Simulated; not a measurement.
# NCH, B3LYP: a self-consistent calculation at fixed positions

Program: an electronic-structure code (development build), plane waves with its own PAW datasets. The system is an isolated atom, molecule or cluster in a periodic box.

## Input

Lengths are in Å, energies in eV and positions fractional. Keys for the starting density, mixing and convergence are left out.

```yaml
crystal:
  lattice:
    - [11.863313, 0.0, 0.0]
    - [0.0, 11.727588, 0.0]
    - [0.0, 0.0, 13.958054]
  atoms:
    - { symbol: "N", position: [0.51000144, 0.495669371, 0.416462526] }
    - { symbol: C, position: [0.502229616, 0.500426938, 0.50080641] }
    - { symbol: H, position: [0.48999856, 0.504330629, 0.583537474] }
kpoints:
  mp_grid: { grid: [1, 1, 1], shift: [0, 0, 0] }
magnetization:
  spin_polarized: false
scf:
  occupations: { method: fermi_dirac, width: 0.023 }
hamiltonian:
  pseudopotentials: { kind: paw }
  xc: b3lyp
basis:
  ecutwfc: 420
```

## Result

- Free energy: -652.5250 eV per cell, -217.5083 eV per atom (its zero depends on the PAW datasets)
- Valence electrons: 10
- k-points at the start of the run: 1
- Spin: not polarised

Electrons near each atom are the smooth valence density's integral over a sphere (radii in Å: N 1.02, C 1.06, H 0.66). The spheres may overlap, only waves up to 11 Å⁻¹ are summed, and the values aren't ionic charges.

| Atom | Electrons |
|---|---|
| N 1 | 5.15 |
| C 2 | 4.60 |
| H 3 | 0.73 |

Long-wave Fourier components of the smooth valence density, as its integral over the cell times exp(-iG·r), in electrons:

| h k l | d, Å | Re | Im |
|---|---|---|---|
| 0 0 1 | 13.958 | -8.95 | -2.21 |
| 1 0 0 | 11.863 | -9.65 | 0.33 |
| 0 1 0 | 11.728 | -9.65 | -0.11 |
| 1 0 1 | 9.040 | 8.82 | 1.85 |
| 1 0 -1 | 9.040 | 8.46 | -2.41 |
| 0 1 1 | 8.979 | 8.56 | 2.22 |
| 0 1 -1 | 8.979 | 8.72 | -2.04 |
| 1 1 0 | 8.340 | 9.33 | -0.21 |
| 1 -1 0 | 8.340 | 9.31 | -0.42 |
| 1 1 1 | 7.160 | -8.45 | -1.88 |
| 1 1 -1 | 7.160 | -8.25 | 2.25 |
| 1 -1 1 | 7.160 | -8.59 | -1.69 |
| 1 -1 -1 | 7.160 | -8.08 | 2.41 |
| 0 0 2 | 6.979 | 6.27 | 3.52 |

This state isn't known to be the ground state.
